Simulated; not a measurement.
# Ca2Br2F2, a composed functional: a self-consistent calculation at fixed positions

Program: an electronic-structure code (development build), plane waves with its own PAW datasets. The cell is a known structure type with other elements put in, then strained and with its atoms displaced. It was generated, and needn't be a real material.

## Input

Lengths are in Å, energies in eV and positions fractional. Keys for the starting density, mixing and convergence are left out.

```yaml
crystal:
  lattice:
    - [4.113305, 0.082685, -0.003204]
    - [0.082685, 3.961554, 0.086558]
    - [-0.00561, 0.151554, 7.263884]
  atoms:
    - { symbol: Ca, position: [0.203013, 0.273087, 0.20936] }
    - { symbol: Ca, position: [0.72369, 0.756511, 0.825246] }
    - { symbol: Br, position: [0.277774, 0.196402, 0.609516] }
    - { symbol: Br, position: [0.730756, 0.777814, 0.343634] }
    - { symbol: F, position: [0.779495, 0.294607, 0.943209] }
    - { symbol: F, position: [0.317256, 0.723616, 0.015896] }
kpoints:
  mp_grid: { grid: [3, 3, 2], shift: [0, 0, 0] }
magnetization:
  spin_polarized: false
scf:
  occupations: { method: fermi_dirac, width: 0.0706 }
hamiltonian:
  pseudopotentials: { kind: paw }
  xc: { preset: r2scan0, exx: 0.212 }
basis:
  ecutwfc: 500
```

## Result

The hybrid ran on the mesh above. Its free energy and density were then corrected to a 5×5×3 mesh, by adding the change that an r2SCAN run showed between the two meshes.

- Free energy: -10859.5584 eV per cell, -1809.9264 eV per atom (its zero depends on the PAW datasets)
- Valence electrons: 48
- k-points at the start of the run: 10
- Spin: not polarised

Electrons near each atom are the smooth valence density's integral over a sphere (radii in Å: Ca 1.40, Br 1.40, F 0.96). The spheres may overlap, only waves up to 11 Å⁻¹ are summed, and the values aren't ionic charges.

| Atom | Electrons |
|---|---|
| Ca 1 | 8.33 |
| Ca 2 | 8.60 |
| Br 3 | 6.20 |
| Br 4 | 6.21 |
| F 5 | 6.80 |
| F 6 | 6.78 |

Long-wave Fourier components of the smooth valence density, as the integral over the cell of the density times exp(-iG·r), in electrons:

| h k l | d, Å | Re | Im |
|---|---|---|---|
| 0 0 1 | 7.259 | 11.1 | -0.12 |
| 1 0 0 | 4.111 | -1.86 | 0.69 |
| 0 1 0 | 3.956 | -1.27 | 0.40 |
| 0 0 2 | 3.629 | 0.39 | 4.61 |
| 1 0 -1 | 3.581 | 7.79 | 4.41 |
| 1 0 1 | 3.572 | -9.15 | 0.10 |
| 0 1 1 | 3.538 | -7.63 | 3.41 |
| 0 1 -1 | 3.413 | -0.29 | 1.58 |
| 1 1 0 | 2.911 | -6.05 | -5.65 |
| 1 -1 0 | 2.794 | 4.71 | 5.31 |
| 0 1 2 | 2.733 | -8.19 | 0.69 |
| 1 1 1 | 2.730 | 9.87 | -1.84 |
| 1 0 -2 | 2.725 | 13.2 | -0.67 |
| 1 0 2 | 2.717 | -17.5 | -1.07 |

This state isn't known to be the ground state.
